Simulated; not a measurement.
# F12K2Y2Cs4, a composed functional: a self-consistent calculation at fixed positions

Program: an electronic-structure code (development build), plane waves with its own PAW datasets. The cell is strained, with displaced atoms. It was generated, and needn't be a real material.

## Input

Lengths are in Å, energies in eV and positions fractional. Keys for the starting density, mixing and convergence are left out.

```yaml
crystal:
  lattice:
    - [-4.795491, -0.005341, 4.771779]
    - [4.763773, 0.013224, 4.740061]
    - [0.018565, 9.483089, 0.007883]
  atoms:
    - { symbol: F, position: [0.273515, 0.732889, 0.492254] }
    - { symbol: F, position: [0.774738, 0.218874, 0.004355] }
    - { symbol: F, position: [8.4e-05, 0.007905, 0.215128] }
    - { symbol: F, position: [0.483195, 0.505643, 0.706424] }
    - { symbol: F, position: [0.235261, 0.783001, 0.987832] }
    - { symbol: F, position: [0.715714, 0.267108, 0.499769] }
    - { symbol: F, position: [0.01689, 0.995592, 0.783747] }
    - { symbol: F, position: [0.48087, 0.506448, 0.268443] }
    - { symbol: F, position: [0.210184, 0.206762, 0.005991] }
    - { symbol: F, position: [0.739638, 0.721289, 0.50128] }
    - { symbol: F, position: [0.256138, 0.26332, 0.494736] }
    - { symbol: F, position: [0.77789, 0.784962, 0.001101] }
    - { symbol: K, position: [0.992825, 0.994209, 0.504632] }
    - { symbol: K, position: [0.506528, 0.4901, 0.000127] }
    - { symbol: "Y", position: [0.000296, 0.994291, 0.003664] }
    - { symbol: "Y", position: [0.51434, 0.487737, 0.491377] }
    - { symbol: Cs, position: [0.029745, 0.499982, 0.244292] }
    - { symbol: Cs, position: [0.493115, 0.007153, 0.750869] }
    - { symbol: Cs, position: [0.002, 0.515063, 0.754243] }
    - { symbol: Cs, position: [0.496139, 0.990124, 0.242611] }
kpoints:
  mp_grid: { grid: [3, 3, 2], shift: [0.5, 0.0, 0.0] }
magnetization:
  spin_polarized: false
scf:
  occupations: { method: cold, width: 0.0409 }
  lower_state_search: "off"
hamiltonian:
  pseudopotentials: { kind: paw }
  xc: { exchange: { slater: 0.27, rpw86: 0.73 }, correlation: pbe }
basis:
  ecutwfc: 420
```

## Result

- Free energy: -43053.5572 eV per cell, -2152.6779 eV per atom (its zero depends on the PAW datasets)
- Energy extrapolated to zero smearing: -43053.5572 eV per cell
- Valence electrons: 160
- k-points at the start of the run: 10
- Spin: not polarised

Electrons near each atom are the smooth valence density's integral over a sphere (radii in Å: F 0.96, K 1.40, Y 1.40, Cs 1.40). The spheres may overlap, only waves up to 11 Å⁻¹ are summed, and the values aren't ionic charges.

| Atom | Electrons |
|---|---|
| F 1 | 6.67 |
| F 2 | 6.70 |
| F 3 | 6.73 |
| F 4 | 6.71 |
| F 5 | 6.70 |
| F 6 | 6.73 |
| F 7 | 6.71 |
| F 8 | 6.70 |
| F 9 | 6.74 |
| F 10 | 6.69 |
| F 11 | 6.67 |
| F 12 | 6.72 |
| K 13 | 7.88 |
| K 14 | 7.85 |
| Y 15 | 9.56 |
| Y 16 | 9.23 |
| Cs 17 | 6.66 |
| Cs 18 | 6.65 |
| Cs 19 | 6.65 |
| Cs 20 | 6.66 |

Long-wave Fourier components of the smooth valence density, as its integral over the cell times exp(-iG·r), in electrons:

| h k l | d, Å | Re | Im |
|---|---|---|---|
| 0 0 1 | 9.483 | 1.17 | -1.20 |
| 1 0 0 | 6.765 | 1.45 | -2.80 |
| 0 1 0 | 6.720 | 2.95 | 0.60 |
| 1 0 -1 | 5.511 | 15.5 | -1.20 |
| 1 0 1 | 5.503 | 14.6 | 0.31 |
| 0 1 1 | 5.493 | 15.2 | 1.00 |
| 0 1 -1 | 5.473 | 17.7 | -0.56 |
| 1 -1 0 | 4.779 | 33.8 | -0.88 |
| 1 1 0 | 4.756 | 34.5 | 0.57 |
| 0 0 2 | 4.742 | 35.1 | -1.44 |
| 1 -1 -1 | 4.275 | -3.53 | 2.12 |
| 1 -1 1 | 4.261 | 3.45 | 0.00 |
| 1 1 1 | 4.254 | 1.05 | -1.46 |
| 1 1 -1 | 4.248 | 0.69 | -1.01 |

This state isn't known to be the ground state.
